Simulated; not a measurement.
# AuCrS2, PBE with spin-orbit coupling: a self-consistent calculation at fixed positions

Program: an electronic-structure code (development build), plane waves with its own PAW datasets. The cell is strained, with displaced atoms. It was generated, and needn't be a real material.

## Input

Lengths are in Å, energies in eV and positions fractional. Keys for the starting density, mixing and convergence are left out.

```yaml
crystal:
  lattice:
    - [1.78443, 3.08472, 0.127408]
    - [-1.773289, 3.078288, -0.029946]
    - [-1.453721, 1.139554, 7.024908]
  atoms:
    - { symbol: Au, position: [0.800496, 0.344725, 0.511113] }
    - { symbol: Cr, position: [0.343133, 0.334101, 0.994561] }
    - { symbol: S, position: [0.967774, 0.082766, 0.833859] }
    - { symbol: S, position: [0.704551, 0.573111, 0.168873] }
kpoints:
  mp_grid: { grid: [6, 6, 3], shift: [0.0, 0.0, 0.5] }
magnetization:
  noncollinear: true
  spin_orbit: true
scf:
  occupations: { method: fermi_dirac }
hamiltonian:
  pseudopotentials: { kind: paw_fr }
  xc: pbe
basis:
  ecutwfc: 420
```

## Result

- Free energy: -18369.5671 eV per cell, -4592.3918 eV per atom (its zero depends on the PAW datasets)
- Energy extrapolated to zero smearing: -18369.4564 eV per cell
- Valence electrons: 45
- k-points at the start of the run: 56
- Spin: spinor wavefunctions, with every site's spin moment under 0.01 μB

Electrons near each atom are the smooth valence density's integral over a sphere (radii in Å: Au 1.40, Cr 1.40, S 1.32). The spheres may overlap, only waves up to 11 Å⁻¹ are summed, and the values aren't ionic charges.

| Atom | Electrons |
|---|---|
| Au 1 | 17.79 |
| Cr 2 | 13.61 |
| S 3 | 5.56 |
| S 4 | 5.44 |

Long-wave Fourier components of the smooth valence density, as its integral over the cell times exp(-iG·r), in electrons:

| h k l | d, Å | Re | Im |
|---|---|---|---|
| 0 0 1 | 7.064 | 0.67 | 1.59 |
| 0 0 2 | 3.532 | 20.1 | -1.11 |
| 1 0 0 | 3.085 | 0.35 | 6.53 |
| 1 1 0 | 3.034 | 5.08 | -4.24 |
| 0 1 1 | 3.014 | 4.88 | 4.83 |
| 0 1 0 | 3.000 | -11.3 | -17.9 |
| 1 1 1 | 2.983 | -11.3 | 18.7 |
| 1 0 -1 | 2.882 | -8.76 | -19.5 |
| 1 0 1 | 2.775 | -6.47 | -13.8 |
| 1 1 -1 | 2.627 | -8.33 | 12.2 |
| 0 1 2 | 2.589 | -8.84 | -12.0 |
| 0 1 -1 | 2.563 | -0.96 | -1.30 |
| 1 1 2 | 2.530 | -0.98 | 1.56 |
| 1 0 -2 | 2.385 | -4.65 | 0.21 |

A later search on this cell and these settings reached a state 278 meV per atom lower, so the state above isn't the ground state.
